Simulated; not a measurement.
# TmRu3B2, r2SCAN +U: a self-consistent calculation at fixed positions

Program: an electronic-structure code (development build), plane waves with its own PAW datasets. The cell is a known structure type with other elements put in, at an estimated volume. It was generated, and needn't be a real material.

## Input

Lengths are in Å, energies in eV and positions fractional. Keys for the starting density, mixing and convergence are left out.

```yaml
crystal:
  lattice:
    - [5.504008, 0.0, 0.0]
    - [-2.752004, 4.766611, 0.0]
    - [0.0, 0.0, 3.014934]
  atoms:
    - { symbol: Tm, position: [0.0, 0.0, 0.0] }
    - { symbol: Ru, position: [0.5, 0.0, 0.5] }
    - { symbol: Ru, position: [0.5, 0.5, 0.5] }
    - { symbol: Ru, position: [0.0, 0.5, 0.5] }
    - { symbol: B, position: [0.3333, 0.6667, 0.0] }
    - { symbol: B, position: [0.6666, 0.3333, 0.0] }
kpoints:
  mp_grid: { grid: [4, 4, 6], shift: [0.0, 0.0, 0.0] }
magnetization:
  spin_polarized: false
scf:
  occupations: { method: tetrahedron }
hamiltonian:
  pseudopotentials: { kind: paw }
  xc: r2scan
  hubbard:
    projectors: all-electron-ortho-atomic
    sites:
      - { species: Ru, l: d, u_eff: 1.56 }
      - { species: Tm, l: f, u_eff: 2.66 }
basis:
  ecutwfc: 500
```

## Result

- Free energy: -30904.2129 eV per cell, -5150.7022 eV per atom (its zero depends on the PAW datasets)
- Valence electrons: 77
- k-points at the start of the run: 52 (the crystal's symmetry wasn't imposed)
- Spin: not polarised

Electrons near each atom are the smooth valence density's integral over a sphere (radii in Å: Tm 1.40, Ru 1.40, B 1.15). The spheres may overlap, only waves up to 11 Å⁻¹ are summed, and the values aren't ionic charges.

| Atom | Electrons |
|---|---|
| Tm 1 | 20.88 |
| Ru 2 | 15.58 |
| Ru 3 | 15.58 |
| Ru 4 | 15.58 |
| B 5 | 3.13 |
| B 6 | 3.13 |

Eigenvalues of the Hubbard occupation matrices (for one spin):

- Tm 1 4f: 0.25 0.99 1.00 1.00 1.00 1.00 1.00
- Ru 2 4d: 0.61 0.67 0.73 0.79 0.84
- Ru 3 4d: 0.61 0.68 0.72 0.79 0.84
- Ru 4 4d: 0.61 0.68 0.72 0.79 0.84

Long-wave Fourier components of the smooth valence density, as its integral over the cell times exp(-iG·r), in electrons:

| h k l | d, Å | Re | Im |
|---|---|---|---|
| 0 1 0 | 4.767 | 4.10 | 0.00 |
| 1 0 0 | 4.767 | 4.10 | 0.00 |
| 1 -1 0 | 4.767 | 4.10 | 0.00 |
| 0 0 1 | 3.015 | -10.6 | 0.00 |
| 1 1 0 | 2.752 | 8.15 | 0.00 |
| 1 -2 0 | 2.752 | 8.15 | 0.00 |
| 2 -1 0 | 2.752 | 8.14 | 0.00 |
| 0 1 1 | 2.548 | 21.3 | 0.00 |
| 0 1 -1 | 2.548 | 21.3 | 0.00 |
| 1 0 1 | 2.548 | 21.3 | 0.00 |
| 1 0 -1 | 2.548 | 21.3 | 0.00 |
| 1 -1 1 | 2.548 | 21.3 | 0.00 |
| 1 -1 -1 | 2.548 | 21.3 | 0.00 |
| 0 2 0 | 2.383 | 35.0 | 0.00 |

This state isn't known to be the ground state.
